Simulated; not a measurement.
# SH, a composed functional: a self-consistent calculation at fixed positions

Program: an electronic-structure code (development build), plane waves with its own PAW datasets. The system is an isolated atom, molecule or cluster in a periodic box.

## Input

Lengths are in Å, energies in eV and positions fractional. Keys for the starting density, mixing and convergence are left out.

```yaml
crystal:
  lattice:
    - [10.71322, 0.0, 0.0]
    - [0.0, 10.385729, 0.0]
    - [0.0, 0.0, 11.082443]
  atoms:
    - { symbol: S, position: [0.53093771, 0.508680802, 0.44998132], spin: 1.0 }
    - { symbol: H, position: [0.46906229, 0.491319198, 0.55001868] }
kpoints:
  mp_grid: { grid: [1, 1, 1], shift: [0, 0, 0] }
magnetization:
  spin_polarized: true
scf:
  occupations: { method: fermi_dirac, width: 0.0222 }
hamiltonian:
  pseudopotentials: { kind: paw }
  xc:
    exchange: pbe
    correlation: pbe
    exx: { coeff: 0.279, omega: 0.278 }
basis:
  ecutwfc: 420
```

## Result

- Free energy: -917.0786 eV per cell, -458.5393 eV per atom (its zero depends on the PAW datasets)
- Valence electrons: 7
- k-points at the start of the run: 1
- Spin: collinear
- Total spin moment of the cell: about 1.0 μB

Electrons near each atom are the smooth valence density's integral over a sphere (radii in Å: S 1.32, H 0.66). The spheres may overlap, only waves up to 11 Å⁻¹ are summed, and the values aren't ionic charges. The spin moments are the program's own, from other spheres that don't overlap.

| Atom | Electrons | Spin moment, μB |
|---|---|---|
| S 1 | 5.21 | 0.11 |
| H 2 | 0.80 | -0.01 |

Long-wave Fourier components of the smooth valence density, as its integral over the cell times exp(-iG·r), in electrons:

| h k l | d, Å | Re | Im |
|---|---|---|---|
| 0 0 1 | 11.082 | -6.26 | -1.51 |
| 1 0 0 | 10.713 | -6.40 | 0.93 |
| 0 1 0 | 10.386 | -6.55 | 0.27 |
| 1 0 1 | 7.703 | 6.03 | 0.53 |
| 1 0 -1 | 7.703 | 5.43 | -2.21 |
| 0 1 1 | 7.578 | 5.97 | 1.16 |
| 0 1 -1 | 7.578 | 5.77 | -1.63 |
| 1 1 0 | 7.457 | 5.92 | -1.10 |
| 1 -1 0 | 7.457 | 6.06 | -0.62 |
| 1 1 1 | 6.187 | -5.68 | -0.27 |
| 1 1 -1 | 6.187 | -4.93 | 2.25 |
| 1 -1 1 | 6.187 | -5.62 | -0.71 |
| 1 -1 -1 | 6.187 | -5.24 | 1.85 |
| 0 0 2 | 5.541 | 4.46 | 2.31 |

This state isn't known to be the ground state.
